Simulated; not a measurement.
# S6Tl6B2O, a composed functional: a self-consistent calculation at fixed positions

Program: an electronic-structure code (development build), plane waves with its own PAW datasets. The cell is a crystal's, with a point defect. It was generated, and needn't be a real material.

## Input

Lengths are in Å, energies in eV and positions fractional. Keys for the starting density, mixing and convergence are left out.

```yaml
crystal:
  lattice:
    - [5.455103, 0.014122, 0.023981]
    - [0.02516, 9.6904, -0.057796]
    - [-0.918856, -0.041919, 6.65686]
  atoms:
    - { symbol: S, position: [0.70348, 0.263452, 0.444523] }
    - { symbol: S, position: [0.328186, 0.742057, 0.561659] }
    - { symbol: Tl, position: [0.708103, 0.560777, 0.318938] }
    - { symbol: Tl, position: [0.28529, 0.051464, 0.664337] }
    - { symbol: Tl, position: [0.257017, 0.441988, 0.678214] }
    - { symbol: Tl, position: [0.743547, 0.947207, 0.328687] }
    - { symbol: B, position: [0.401388, 0.245321, 0.275298] }
    - { symbol: B, position: [0.612662, 0.74414, 0.739226] }
    - { symbol: S, position: [0.232122, 0.085425, 0.17566] }
    - { symbol: S, position: [0.736336, 0.600218, 0.829946] }
    - { symbol: S, position: [0.749651, 0.913314, 0.82447] }
    - { symbol: S, position: [0.245419, 0.416043, 0.166929] }
    - { symbol: Tl, position: [0.812656, 0.254202, 0.974823] }
    - { symbol: Tl, position: [0.17334, 0.74685, 0.014125] }
    - { symbol: O, position: [0.098662, 0.252927, 0.336391] }
kpoints:
  mp_grid: { grid: [4, 2, 3], shift: [0.5, 0.0, 0.0] }
magnetization:
  spin_polarized: false
scf:
  occupations: { method: cold, width: 0.0187 }
  lower_state_search: "off"
hamiltonian:
  pseudopotentials: { kind: paw }
  xc: { exchange: r2scan, correlation: pbesol }
total_charge: 1
basis:
  ecutwfc: 500
```

## Result

- Free energy: -75181.5143 eV per cell, -5012.1010 eV per atom (its zero depends on the PAW datasets)
- Energy extrapolated to zero smearing: -75181.5142 eV per cell
- Valence electrons: 125
- k-points at the start of the run: 12
- Spin: not polarised

Electrons near each atom are the smooth valence density's integral over a sphere (radii in Å: S 1.32, Tl 1.40, B 1.15, O 0.95). The spheres may overlap, only waves up to 11 Å⁻¹ are summed, and the values aren't ionic charges.

| Atom | Electrons |
|---|---|
| S 1 | 5.37 |
| S 2 | 5.43 |
| Tl 3 | 11.13 |
| Tl 4 | 11.13 |
| Tl 5 | 11.12 |
| Tl 6 | 11.11 |
| B 7 | 3.14 |
| B 8 | 3.55 |
| S 9 | 5.34 |
| S 10 | 5.68 |
| S 11 | 5.44 |
| S 12 | 5.29 |
| Tl 13 | 11.14 |
| Tl 14 | 11.13 |
| O 15 | 5.50 |

Long-wave Fourier components of the smooth valence density, as its integral over the cell times exp(-iG·r), in electrons:

| h k l | d, Å | Re | Im |
|---|---|---|---|
| 0 1 0 | 9.690 | -0.83 | -4.92 |
| 0 0 1 | 6.660 | -1.93 | -3.89 |
| 0 1 -1 | 5.520 | 4.65 | 3.45 |
| 0 1 1 | 5.458 | -7.61 | 3.50 |
| 1 0 0 | 5.407 | 0.43 | -2.21 |
| 0 2 0 | 4.845 | -0.27 | -0.09 |
| 1 1 0 | 4.729 | -1.40 | -4.42 |
| 1 -1 0 | 4.715 | 3.23 | 5.59 |
| 1 0 -1 | 4.499 | -2.25 | 6.31 |
| 1 1 -1 | 4.098 | 13.6 | 3.43 |
| 1 -1 -1 | 4.064 | -12.5 | 2.53 |
| 1 0 1 | 3.950 | 23.8 | -1.79 |
| 0 2 -1 | 3.940 | -15.7 | -3.05 |
| 0 2 1 | 3.896 | -17.5 | 2.87 |

This state isn't known to be the ground state.
